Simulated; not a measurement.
# Tm2Fe2Na2, r2SCAN: a self-consistent calculation at fixed positions

Program: an electronic-structure code (development build), plane waves with its own PAW datasets. The cell is a known structure type with other elements put in, at an estimated volume. It was generated, and needn't be a real material.

## Input

Lengths are in Å, energies in eV and positions fractional. Keys for the starting density, mixing and convergence are left out.

```yaml
crystal:
  lattice:
    - [4.27225458, 0.0, 0.0]
    - [0.0, 4.27225458, 0.0]
    - [0.0, 0.0, 7.18848045]
  atoms:
    - { symbol: Tm, position: [0.0, 0.5, 0.213], spin: 2.0 }
    - { symbol: Tm, position: [0.5, 0.0, 0.787], spin: 2.0 }
    - { symbol: Fe, position: [0.0, 0.0, 0.0], spin: 4.0 }
    - { symbol: Fe, position: [0.5, 0.5, 0.0], spin: 4.0 }
    - { symbol: Na, position: [0.0, 0.5, 0.64], spin: 0.0 }
    - { symbol: Na, position: [0.5, 0.0, 0.36], spin: 0.0 }
kpoints:
  mp_grid: { grid: [4, 4, 3], shift: [0.5, 0.5, 0.5] }
magnetization:
  spin_polarized: true
scf:
  occupations: { method: fermi_dirac }
hamiltonian:
  pseudopotentials: { kind: paw }
  xc: r2scan
basis:
  ecutwfc: 500
```

## Result

- Free energy: -37790.1284 eV per cell, -6298.3547 eV per atom (its zero depends on the PAW datasets)
- Energy extrapolated to zero smearing: -37789.9876 eV per cell
- Valence electrons: 96
- k-points at the start of the run: 24 (the crystal's symmetry wasn't imposed)
- Spin: collinear
- Total spin moment of the cell: about 7.5 μB

Electrons near each atom are the smooth valence density's integral over a sphere (radii in Å: Tm 1.40, Fe 1.40, Na 1.40). The spheres may overlap, only waves up to 11 Å⁻¹ are summed, and the values aren't ionic charges. The spin moments are the program's own, from other spheres that don't overlap.

| Atom | Electrons | Spin moment, μB |
|---|---|---|
| Tm 1 | 21.04 | 1.50 |
| Tm 2 | 21.04 | 1.50 |
| Fe 3 | 15.57 | 2.53 |
| Fe 4 | 15.57 | 2.53 |
| Na 5 | 8.39 | -0.02 |
| Na 6 | 8.39 | -0.02 |

Long-wave Fourier components of the smooth valence density, as its integral over the cell times exp(-iG·r), in electrons:

| h k l | d, Å | Re | Im |
|---|---|---|---|
| 0 0 1 | 7.189 | 29.2 | 0.00 |
| 0 1 1 | 3.673 | 0.00 | 22.7 |
| 0 1 -1 | 3.673 | 0.00 | -22.7 |
| 1 0 1 | 3.673 | 0.00 | -22.7 |
| 1 0 -1 | 3.673 | 0.00 | 22.8 |
| 0 0 2 | 3.594 | -8.30 | 0.00 |
| 1 1 0 | 3.021 | -21.8 | 0.00 |
| 1 -1 0 | 3.021 | -21.8 | 0.00 |
| 1 1 1 | 2.785 | 23.0 | 0.01 |
| 1 1 -1 | 2.785 | 23.0 | -0.01 |
| 1 -1 1 | 2.785 | 23.0 | -0.01 |
| 1 -1 -1 | 2.785 | 23.0 | 0.01 |
| 0 1 2 | 2.750 | -0.01 | 25.9 |
| 0 1 -2 | 2.750 | 0.01 | -25.9 |

This state isn't known to be the ground state. An open f shell has many self-consistent states, and a run often ends in a higher one.
